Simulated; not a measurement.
# SrFeO2, LDA: a self-consistent calculation at fixed positions

Program: an electronic-structure code (development build), plane waves with its own PAW datasets. The cell is strained, with displaced atoms. It was generated, and needn't be a real material.

## Input

Lengths are in Å, energies in eV and positions fractional. Keys for the starting density, mixing and convergence are left out.

```yaml
crystal:
  lattice:
    - [3.957801, 0.023823, 0.000325]
    - [0.023823, 3.908893, -0.028635]
    - [0.000283, -0.024931, 3.418128]
  atoms:
    - { symbol: Sr, position: [0.495299, 0.505918, 0.526543] }
    - { symbol: Fe, position: [0.974298, 0.028367, 0.007634] }
    - { symbol: O, position: [0.507632, 0.996705, 0.982226] }
    - { symbol: O, position: [0.025433, 0.465334, 0.987847] }
kpoints:
  mp_grid: { grid: [5, 5, 5], shift: [0.0, 0.5, 0.5] }
magnetization:
  spin_polarized: false
scf:
  occupations: { method: fermi_dirac }
  lower_state_search: "off"
hamiltonian:
  pseudopotentials: { kind: paw }
  xc: lda
basis:
  ecutwfc: 420
```

## Result

- Free energy: -8976.7749 eV per cell, -2244.1937 eV per atom (its zero depends on the PAW datasets)
- Energy extrapolated to zero smearing: -8976.6772 eV per cell
- Valence electrons: 38
- k-points at the start of the run: 63
- Spin: not polarised

Electrons near each atom are the smooth valence density's integral over a sphere (radii in Å: Sr 1.40, Fe 1.40, O 0.95). The spheres may overlap, only waves up to 11 Å⁻¹ are summed, and the values aren't ionic charges.

| Atom | Electrons |
|---|---|
| Sr 1 | 8.18 |
| Fe 2 | 16.46 |
| O 3 | 5.64 |
| O 4 | 5.69 |

Long-wave Fourier components of the smooth valence density, as its integral over the cell times exp(-iG·r), in electrons:

| h k l | d, Å | Re | Im |
|---|---|---|---|
| 1 0 0 | 3.958 | 6.54 | 1.34 |
| 0 1 0 | 3.908 | 6.73 | -3.06 |
| 0 0 1 | 3.418 | 16.3 | 1.23 |
| 1 1 0 | 2.798 | 6.74 | -0.35 |
| 1 -1 0 | 2.764 | 6.32 | 5.80 |
| 0 1 -1 | 2.592 | 14.0 | -1.79 |
| 1 0 1 | 2.587 | 14.0 | 0.06 |
| 1 0 -1 | 2.586 | 13.7 | 2.60 |
| 0 1 1 | 2.554 | 13.7 | -3.69 |
| 1 1 -1 | 2.176 | -0.35 | 0.37 |
| 1 -1 1 | 2.160 | -0.60 | 3.76 |
| 1 1 1 | 2.154 | -0.29 | -0.84 |
| 1 -1 -1 | 2.138 | -0.53 | 4.82 |
| 2 0 0 | 1.979 | 15.9 | 1.59 |

This state isn't known to be the ground state.
